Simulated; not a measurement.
# Ag2Be4SnAs, r2SCAN: a self-consistent calculation at fixed positions

Program: an electronic-structure code (development build), plane waves with its own PAW datasets. The cell is a stack of two films. It was generated, and needn't be a real material.

## Input

Lengths are in Å, energies in eV and positions fractional. Keys for the starting density, mixing and convergence are left out.

```yaml
crystal:
  lattice:
    - [4.248416, 0.067856, -0.002192]
    - [2.182973, 3.827749, 0.04137]
    - [-0.003843, 0.085957, 7.461752]
  atoms:
    - { symbol: Ag, position: [0.144152, 0.477099, 0.290813] }
    - { symbol: Ag, position: [0.486306, 0.794065, 0.440896] }
    - { symbol: Be, position: [0.684279, 0.972521, 0.038275] }
    - { symbol: Be, position: [0.852318, 0.163995, 0.376986] }
    - { symbol: Be, position: [0.686457, 0.434175, 0.109007] }
    - { symbol: Be, position: [0.167339, 0.941939, 0.12584] }
    - { symbol: Sn, position: [0.085297, 0.918236, 0.833088] }
    - { symbol: As, position: [0.40444, 0.317983, 0.638956] }
kpoints:
  mp_grid: { grid: [5, 5, 3], shift: [0.0, 0.5, 0.5] }
magnetization:
  spin_polarized: false
scf:
  occupations: { method: fermi_dirac }
  lower_state_search: "off"
hamiltonian:
  pseudopotentials: { kind: paw }
  xc: r2scan
basis:
  ecutwfc: 500
```

## Result

- Free energy: -26480.5477 eV per cell, -3310.0685 eV per atom (its zero depends on the PAW datasets)
- Energy extrapolated to zero smearing: -26480.5089 eV per cell
- Valence electrons: 75
- k-points at the start of the run: 38
- Spin: not polarised

Electrons near each atom are the smooth valence density's integral over a sphere (radii in Å: Ag 1.40, Be 1.31, Sn 1.40, As 1.40). The spheres may overlap, only waves up to 11 Å⁻¹ are summed, and the values aren't ionic charges.

| Atom | Electrons |
|---|---|
| Ag 1 | 18.36 |
| Ag 2 | 18.30 |
| Be 3 | 2.02 |
| Be 4 | 1.96 |
| Be 5 | 2.03 |
| Be 6 | 2.38 |
| Sn 7 | 12.37 |
| As 8 | 14.06 |

Long-wave Fourier components of the smooth valence density, as its integral over the cell times exp(-iG·r), in electrons:

| h k l | d, Å | Re | Im |
|---|---|---|---|
| 0 0 1 | 7.460 | -20.7 | -5.70 |
| 0 1 0 | 3.792 | -5.31 | 5.58 |
| 1 1 0 | 3.756 | -3.76 | 6.24 |
| 0 0 2 | 3.730 | -7.79 | 12.4 |
| 1 0 0 | 3.657 | -6.20 | -22.1 |
| 0 1 1 | 3.412 | 13.5 | 11.9 |
| 1 1 1 | 3.368 | 6.18 | 18.6 |
| 0 1 -1 | 3.349 | 0.98 | -17.1 |
| 1 1 -1 | 3.342 | 14.8 | -12.4 |
| 1 0 -1 | 3.300 | 21.0 | 9.37 |
| 1 0 1 | 3.268 | 17.6 | 1.97 |
| 0 1 2 | 2.690 | -7.88 | 15.2 |
| 1 1 2 | 2.660 | 14.7 | -14.3 |
| 1 1 -2 | 2.634 | -10.3 | -18.4 |

This state isn't known to be the ground state.
